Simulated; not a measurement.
# Sn8Eu2, PBE: a self-consistent calculation at fixed positions

Program: an electronic-structure code (development build), plane waves with its own PAW datasets. The cell is a known structure type with other elements put in, then strained and with its atoms displaced. It was generated, and needn't be a real material.

## Input

Lengths are in Å, energies in eV and positions fractional. Keys for the starting density, mixing and convergence are left out.

```yaml
crystal:
  lattice:
    - [0.006449, 5.161815, 0.012045]
    - [6.0169, -2.573365, 5.3e-05]
    - [-1.887103, 2.557356, -9.040506]
  atoms:
    - { symbol: Sn, position: [0.162632, 0.961957, 0.656595] }
    - { symbol: Sn, position: [0.841499, 0.046855, 0.345376] }
    - { symbol: Sn, position: [0.420762, 0.266706, 0.422362] }
    - { symbol: Sn, position: [0.586976, 0.737692, 0.5847] }
    - { symbol: Sn, position: [0.444855, 0.784004, 0.900659] }
    - { symbol: Sn, position: [0.58335, 0.236678, 0.105185] }
    - { symbol: Eu, position: [0.158941, 0.630616, 0.297141] }
    - { symbol: Eu, position: [0.836203, 0.36534, 0.706824] }
    - { symbol: Sn, position: [0.16458, 0.260493, 0.950832] }
    - { symbol: Sn, position: [0.834279, 0.737971, 0.054171] }
kpoints:
  mp_grid: { grid: [4, 3, 2], shift: [0.5, 0.5, 0.0] }
magnetization:
  spin_polarized: false
scf:
  occupations: { method: fermi_dirac }
  lower_state_search: "off"
hamiltonian:
  pseudopotentials: { kind: paw }
  xc: pbe
basis:
  ecutwfc: 420
```

## Result

- Free energy: -65715.0045 eV per cell, -6571.5005 eV per atom (its zero depends on the PAW datasets)
- Energy extrapolated to zero smearing: -65714.0535 eV per cell
- Valence electrons: 146
- k-points at the start of the run: 12
- Spin: not polarised

Electrons near each atom are the smooth valence density's integral over a sphere (radii in Å: Sn 1.40, Eu 1.40). The spheres may overlap, only waves up to 11 Å⁻¹ are summed, and the values aren't ionic charges.

| Atom | Electrons |
|---|---|
| Sn 1 | 12.28 |
| Sn 2 | 12.27 |
| Sn 3 | 12.31 |
| Sn 4 | 12.31 |
| Sn 5 | 12.24 |
| Sn 6 | 12.25 |
| Eu 7 | 14.69 |
| Eu 8 | 14.69 |
| Sn 9 | 12.24 |
| Sn 10 | 12.24 |

Long-wave Fourier components of the smooth valence density, as its integral over the cell times exp(-iG·r), in electrons:

| h k l | d, Å | Re | Im |
|---|---|---|---|
| 0 0 1 | 9.044 | -0.51 | -0.07 |
| 0 1 0 | 5.892 | 3.55 | -1.09 |
| 0 1 -1 | 5.478 | -1.22 | -1.05 |
| 1 0 0 | 4.677 | -2.20 | 2.30 |
| 1 -1 1 | 4.662 | -1.76 | 1.28 |
| 0 1 1 | 4.529 | -6.87 | 1.66 |
| 0 0 2 | 4.522 | 4.87 | -0.63 |
| 1 -1 0 | 4.487 | -0.55 | 0.15 |
| 1 0 1 | 4.482 | 1.34 | 0.13 |
| 0 1 -2 | 4.007 | -0.65 | -0.53 |
| 1 0 -1 | 3.889 | 0.36 | 1.96 |
| 1 -1 2 | 3.869 | 4.39 | -0.57 |
| 1 -1 -1 | 3.586 | 1.55 | -0.12 |
| 1 0 2 | 3.574 | 1.37 | -0.33 |

This state isn't known to be the ground state.
